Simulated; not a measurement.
# Cd2CaCl2, r2SCAN: a self-consistent calculation at fixed positions

Program: an electronic-structure code (development build), plane waves with its own PAW datasets. The cell is a known structure type with other elements put in, then strained and with its atoms displaced. It was generated, and needn't be a real material.

## Input

Lengths are in Å, energies in eV and positions fractional. Keys for the starting density, mixing and convergence are left out.

```yaml
crystal:
  lattice:
    - [2.31312, 4.087245, -0.003374]
    - [-2.180173, 4.010488, -0.0133]
    - [0.016316, -0.015826, 7.061435]
  atoms:
    - { symbol: Cd, position: [0.37753, 0.318336, 0.614838] }
    - { symbol: Cd, position: [0.605287, 0.73175, 0.325733] }
    - { symbol: Ca, position: [0.038042, 0.991384, 0.039781] }
    - { symbol: Cl, position: [0.277777, 0.350427, 0.233266] }
    - { symbol: Cl, position: [0.70547, 0.596059, 0.75448] }
kpoints:
  mp_grid: { grid: [5, 5, 3], shift: [0.0, 0.0, 0.0] }
magnetization:
  spin_polarized: false
scf:
  occupations: { method: methfessel_paxton, width: 0.1442 }
  lower_state_search: "off"
hamiltonian:
  pseudopotentials: { kind: paw }
  xc: r2scan
basis:
  ecutwfc: 500
```

## Result

- Free energy: -20527.6944 eV per cell, -4105.5389 eV per atom (its zero depends on the PAW datasets)
- Energy extrapolated to zero smearing: -20527.6954 eV per cell
- Valence electrons: 64
- k-points at the start of the run: 38
- Spin: not polarised

Electrons near each atom are the smooth valence density's integral over a sphere (radii in Å: Cd 1.40, Ca 1.40, Cl 1.28). The spheres may overlap, only waves up to 11 Å⁻¹ are summed, and the values aren't ionic charges.

| Atom | Electrons |
|---|---|
| Cd 1 | 18.73 |
| Cd 2 | 18.84 |
| Ca 3 | 8.33 |
| Cl 4 | 6.35 |
| Cl 5 | 6.22 |

Long-wave Fourier components of the smooth valence density, as its integral over the cell times exp(-iG·r), in electrons:

| h k l | d, Å | Re | Im |
|---|---|---|---|
| 0 0 1 | 7.061 | -13.1 | -6.30 |
| 1 1 0 | 4.047 | -11.7 | -1.09 |
| 1 0 0 | 3.984 | -19.4 | -2.97 |
| 0 1 0 | 3.873 | -8.26 | 0.56 |
| 0 0 2 | 3.531 | -9.75 | -6.47 |
| 1 1 -1 | 3.518 | 26.6 | -9.25 |
| 1 1 1 | 3.505 | -1.01 | -2.10 |
| 1 0 1 | 3.473 | 25.2 | 3.26 |
| 1 0 -1 | 3.467 | 12.7 | 0.37 |
| 0 1 -1 | 3.404 | -5.39 | 8.38 |
| 0 1 1 | 3.387 | 26.8 | -1.53 |
| 1 1 -2 | 2.666 | -9.84 | 10.7 |
| 1 1 2 | 2.655 | 30.6 | 4.42 |
| 1 0 2 | 2.645 | -5.91 | -7.90 |

This state isn't known to be the ground state.
